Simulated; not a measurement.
# Mn2As2, a composed functional: a self-consistent calculation at fixed positions

Program: an electronic-structure code (development build), plane waves with its own PAW datasets. The cell is strained, with displaced atoms. It was generated, and needn't be a real material.

## Input

Lengths are in Å, energies in eV and positions fractional. Keys for the starting density, mixing and convergence are left out.

```yaml
crystal:
  lattice:
    - [1.857347, 3.238701, 0.000749]
    - [-1.835668, 3.226185, -0.064396]
    - [0.099929, -0.056368, 5.396052]
  atoms:
    - { symbol: Mn, position: [0.003436, 0.022926, 0.992679] }
    - { symbol: Mn, position: [0.035052, 0.976001, 0.485452] }
    - { symbol: As, position: [0.287769, 0.354923, 0.255994] }
    - { symbol: As, position: [0.649244, 0.676791, 0.732992] }
kpoints:
  mp_grid: { grid: [6, 6, 4], shift: [0.0, 0.5, 0.5] }
magnetization:
  spin_polarized: false
scf:
  occupations: { method: fermi_dirac }
  lower_state_search: "off"
hamiltonian:
  pseudopotentials: { kind: paw }
  xc: { exchange: { pbe: 0.27, b88: 0.73 }, correlation: vwn5 }
basis:
  ecutwfc: 420
```

## Result

- Free energy: -17662.8473 eV per cell, -4415.7118 eV per atom (its zero depends on the PAW datasets)
- Energy extrapolated to zero smearing: -17662.7095 eV per cell
- Valence electrons: 60
- k-points at the start of the run: 72
- Spin: not polarised

Electrons near each atom are the smooth valence density's integral over a sphere (radii in Å: Mn 1.40, As 1.40). The spheres may overlap, only waves up to 11 Å⁻¹ are summed, and the values aren't ionic charges.

| Atom | Electrons |
|---|---|
| Mn 1 | 14.60 |
| Mn 2 | 14.82 |
| As 3 | 14.32 |
| As 4 | 14.24 |

Long-wave Fourier components of the smooth valence density, as its integral over the cell times exp(-iG·r), in electrons:

| h k l | d, Å | Re | Im |
|---|---|---|---|
| 0 0 1 | 5.393 | -1.85 | -0.67 |
| 1 1 0 | 3.232 | 10.2 | -3.72 |
| 1 0 0 | 3.215 | 12.8 | -4.42 |
| 0 1 0 | 3.195 | 10.4 | 1.20 |
| 0 1 -1 | 2.800 | 16.6 | -4.80 |
| 1 1 -1 | 2.797 | -15.4 | -1.50 |
| 1 0 1 | 2.788 | -16.2 | -2.32 |
| 1 1 1 | 2.748 | 16.3 | 0.78 |
| 1 0 -1 | 2.736 | 17.8 | 5.29 |
| 0 1 1 | 2.700 | -14.8 | -2.36 |
| 0 0 2 | 2.696 | 0.79 | 1.40 |
| 0 1 -2 | 2.104 | 21.6 | -3.08 |
| 1 1 -2 | 2.092 | 25.1 | -3.72 |
| 1 0 2 | 2.088 | 23.6 | 2.42 |

This state isn't known to be the ground state.
